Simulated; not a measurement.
# FeKS2O8, r2SCAN: a self-consistent calculation at fixed positions

Program: an electronic-structure code (development build), plane waves with its own PAW datasets. The cell is strained, with displaced atoms. It was generated, and needn't be a real material.

## Input

Lengths are in Å, energies in eV and positions fractional. Keys for the starting density, mixing and convergence are left out.

```yaml
crystal:
  lattice:
    - [4.047261, 2.533771, -0.030652]
    - [4.060953, -2.55539, -0.002424]
    - [0.695195, 0.04103, -7.797587]
  atoms:
    - { symbol: Fe, position: [0.985313, 0.006442, 0.012636] }
    - { symbol: K, position: [0.003469, 0.002985, 0.488839] }
    - { symbol: S, position: [0.365645, 0.369894, 0.790491] }
    - { symbol: S, position: [0.63909, 0.628378, 0.193288] }
    - { symbol: O, position: [0.247, 0.235531, 0.929418] }
    - { symbol: O, position: [0.768908, 0.774738, 0.075423] }
    - { symbol: O, position: [0.33717, 0.314662, 0.633718] }
    - { symbol: O, position: [0.694599, 0.673422, 0.365114] }
    - { symbol: O, position: [0.724913, 0.225654, 0.821981] }
    - { symbol: O, position: [0.745979, 0.307953, 0.175209] }
    - { symbol: O, position: [0.309071, 0.758555, 0.186496] }
    - { symbol: O, position: [0.246148, 0.733232, 0.813731] }
kpoints:
  mp_grid: { grid: [4, 4, 3], shift: [0.5, 0.5, 0.5] }
magnetization:
  spin_polarized: false
scf:
  occupations: { method: fermi_dirac }
  lower_state_search: "off"
hamiltonian:
  pseudopotentials: { kind: paw }
  xc: r2scan
basis:
  ecutwfc: 500
```

## Result

- Free energy: -12384.0793 eV per cell, -1032.0066 eV per atom (its zero depends on the PAW datasets)
- Energy extrapolated to zero smearing: -12383.9840 eV per cell
- Valence electrons: 85
- k-points at the start of the run: 24
- Spin: not polarised

Electrons near each atom are the smooth valence density's integral over a sphere (radii in Å: Fe 1.40, K 1.40, S 1.32, O 0.95). The spheres may overlap, only waves up to 11 Å⁻¹ are summed, and the values aren't ionic charges.

| Atom | Electrons |
|---|---|
| Fe 1 | 16.24 |
| K 2 | 7.82 |
| S 3 | 10.45 |
| S 4 | 11.53 |
| O 5 | 6.05 |
| O 6 | 6.18 |
| O 7 | 6.21 |
| O 8 | 6.01 |
| O 9 | 5.86 |
| O 10 | 6.12 |
| O 11 | 6.08 |
| O 12 | 5.80 |

Long-wave Fourier components of the smooth valence density, as its integral over the cell times exp(-iG·r), in electrons:

| h k l | d, Å | Re | Im |
|---|---|---|---|
| 0 0 1 | 7.794 | 22.2 | -1.72 |
| 0 1 0 | 4.317 | 10.1 | -0.43 |
| 1 0 0 | 4.293 | 8.32 | 1.90 |
| 1 1 0 | 4.037 | 21.4 | 0.01 |
| 0 0 2 | 3.897 | 5.06 | -1.87 |
| 1 0 1 | 3.857 | 23.9 | 0.58 |
| 0 1 1 | 3.843 | 24.5 | -0.34 |
| 1 1 1 | 3.729 | -6.48 | 0.00 |
| 0 1 -1 | 3.714 | -7.05 | -0.83 |
| 1 0 -1 | 3.670 | -8.15 | 2.96 |
| 1 1 -1 | 3.456 | 24.5 | 0.88 |
| 1 0 2 | 2.974 | 22.0 | 1.74 |
| 0 1 2 | 2.953 | 20.8 | -1.73 |
| 1 1 2 | 2.944 | 2.60 | 0.22 |

This state isn't known to be the ground state.
